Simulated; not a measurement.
# Ge2Br6Rb2, r2SCAN: a self-consistent calculation at fixed positions

Program: an electronic-structure code (development build), plane waves with its own PAW datasets. The cell is a known structure type with other elements put in, at an estimated volume. It was generated, and needn't be a real material.

## Input

Lengths are in Å, energies in eV and positions fractional. Keys for the starting density, mixing and convergence are left out.

```yaml
crystal:
  lattice:
    - [8.31214, 0.0, 0.0]
    - [0.0, 7.222655, 0.0]
    - [-1.697964, 0.0, 5.791579]
  atoms:
    - { symbol: Ge, position: [0.1205, 0.25, 0.0738] }
    - { symbol: Ge, position: [0.8795, 0.75, 0.9262] }
    - { symbol: Br, position: [0.1256, 0.25, 0.6761] }
    - { symbol: Br, position: [0.8744, 0.75, 0.3239] }
    - { symbol: Br, position: [0.3233, 0.0062, 0.1878] }
    - { symbol: Br, position: [0.6767, 0.5062, 0.8122] }
    - { symbol: Br, position: [0.6767, 0.9938, 0.8122] }
    - { symbol: Br, position: [0.3233, 0.4938, 0.1878] }
    - { symbol: Rb, position: [0.7057, 0.25, 0.3257] }
    - { symbol: Rb, position: [0.2943, 0.75, 0.6743] }
kpoints:
  mp_grid: { grid: [3, 3, 3], shift: [0.5, 0.0, 0.5] }
magnetization:
  spin_polarized: false
scf:
  occupations: { method: methfessel_paxton, width: 0.1576 }
  lower_state_search: "off"
hamiltonian:
  pseudopotentials: { kind: paw }
  xc: r2scan
basis:
  ecutwfc: 500
```

## Result

- Free energy: -31930.7149 eV per cell, -3193.0715 eV per atom (its zero depends on the PAW datasets)
- Energy extrapolated to zero smearing: -31930.7149 eV per cell
- Valence electrons: 88
- k-points at the start of the run: 10
- Spin: not polarised

Electrons near each atom are the smooth valence density's integral over a sphere (radii in Å: Ge 1.40, Br 1.40, Rb 1.40). The spheres may overlap, only waves up to 11 Å⁻¹ are summed, and the values aren't ionic charges.

| Atom | Electrons |
|---|---|
| Ge 1 | 12.82 |
| Ge 2 | 12.82 |
| Br 3 | 6.12 |
| Br 4 | 6.12 |
| Br 5 | 6.14 |
| Br 6 | 6.14 |
| Br 7 | 6.14 |
| Br 8 | 6.14 |
| Rb 9 | 7.45 |
| Rb 10 | 7.45 |

Long-wave Fourier components of the smooth valence density, as its integral over the cell times exp(-iG·r), in electrons:

| h k l | d, Å | Re | Im |
|---|---|---|---|
| 1 0 0 | 7.976 | 12.4 | 0.00 |
| 0 0 1 | 5.792 | 19.1 | 0.00 |
| 1 0 -1 | 5.476 | 17.3 | 0.00 |
| 1 1 0 | 5.354 | -11.9 | 0.00 |
| 1 -1 0 | 5.354 | 11.9 | 0.00 |
| 0 1 1 | 4.518 | -13.2 | 0.00 |
| 0 1 -1 | 4.518 | 13.2 | 0.00 |
| 1 1 -1 | 4.364 | -18.0 | 0.00 |
| 1 -1 -1 | 4.364 | 18.0 | 0.00 |
| 1 0 1 | 4.163 | 3.94 | 0.00 |
| 2 0 0 | 3.988 | -18.5 | 0.00 |
| 2 0 -1 | 3.826 | -3.07 | 0.00 |
| 0 2 0 | 3.611 | -23.5 | 0.00 |
| 1 1 1 | 3.607 | -14.3 | 0.00 |

This state isn't known to be the ground state.
